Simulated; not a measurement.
# S4Mo2, HSE06: a self-consistent calculation at fixed positions

Program: an electronic-structure code (development build), plane waves with its own PAW datasets. The cell is a known structure type with other elements put in, then strained and with its atoms displaced. It was generated, and needn't be a real material.

## Input

Lengths are in Å, energies in eV and positions fractional. Keys for the starting density, mixing and convergence are left out.

```yaml
crystal:
  lattice:
    - [1.535226, 2.708092, 0.017582]
    - [-1.531125, 2.705725, -0.026672]
    - [0.173622, -0.020591, 11.965564]
  atoms:
    - { symbol: S, position: [0.365694, 0.354191, 0.618678] }
    - { symbol: S, position: [0.69185, 0.643189, 0.125292] }
    - { symbol: S, position: [0.295126, 0.310059, 0.87263] }
    - { symbol: S, position: [0.643558, 0.643927, 0.373128] }
    - { symbol: Mo, position: [0.310379, 0.383072, 0.265174], spin: 2.0 }
    - { symbol: Mo, position: [0.627851, 0.681694, 0.750592], spin: 2.0 }
kpoints:
  mp_grid: { grid: [4, 4, 1], shift: [0, 0, 0] }
magnetization:
  spin_polarized: true
scf:
  occupations: { method: fermi_dirac, width: 0.0863 }
hamiltonian:
  pseudopotentials: { kind: paw }
  xc: hse06
basis:
  ecutwfc: 420
```

## Result

The hybrid ran on the mesh above. Its free energy and density were then corrected to a 7×7×2 mesh, by adding the change that a PBE run showed between the two meshes.

- Free energy: -13529.3439 eV per cell, -2254.8907 eV per atom (its zero depends on the PAW datasets)
- Valence electrons: 52
- k-points at the start of the run: 10
- Spin: collinear, with every site's spin moment under 0.01 μB

Electrons near each atom are the smooth valence density's integral over a sphere (radii in Å: S 1.32, Mo 1.40). The spheres may overlap, only waves up to 11 Å⁻¹ are summed, and the values aren't ionic charges.

| Atom | Electrons |
|---|---|
| S 1 | 5.56 |
| S 2 | 5.42 |
| S 3 | 5.73 |
| S 4 | 6.06 |
| Mo 5 | 13.43 |
| Mo 6 | 13.25 |

Long-wave Fourier components of the smooth valence density, as its integral over the cell times exp(-iG·r), in electrons:

| h k l | d, Å | Re | Im |
|---|---|---|---|
| 0 0 1 | 11.962 | -1.40 | -0.10 |
| 0 0 2 | 5.981 | -23.2 | 2.34 |
| 0 0 3 | 3.987 | 2.27 | -0.11 |
| 0 0 4 | 2.990 | 4.53 | -3.61 |
| 1 1 0 | 2.707 | -8.67 | -0.47 |
| 1 0 0 | 2.669 | -11.3 | -1.40 |
| 0 1 0 | 2.666 | -12.5 | 1.28 |
| 1 1 -1 | 2.642 | -8.46 | -0.56 |
| 1 1 1 | 2.638 | 6.44 | -1.50 |
| 1 0 1 | 2.618 | -4.78 | -1.48 |
| 0 1 -1 | 2.617 | 6.55 | -2.28 |
| 1 0 -1 | 2.592 | 7.07 | 2.55 |
| 0 1 1 | 2.587 | -4.83 | 2.80 |
| 1 1 -2 | 2.469 | 4.46 | 1.23 |

This state isn't known to be the ground state.
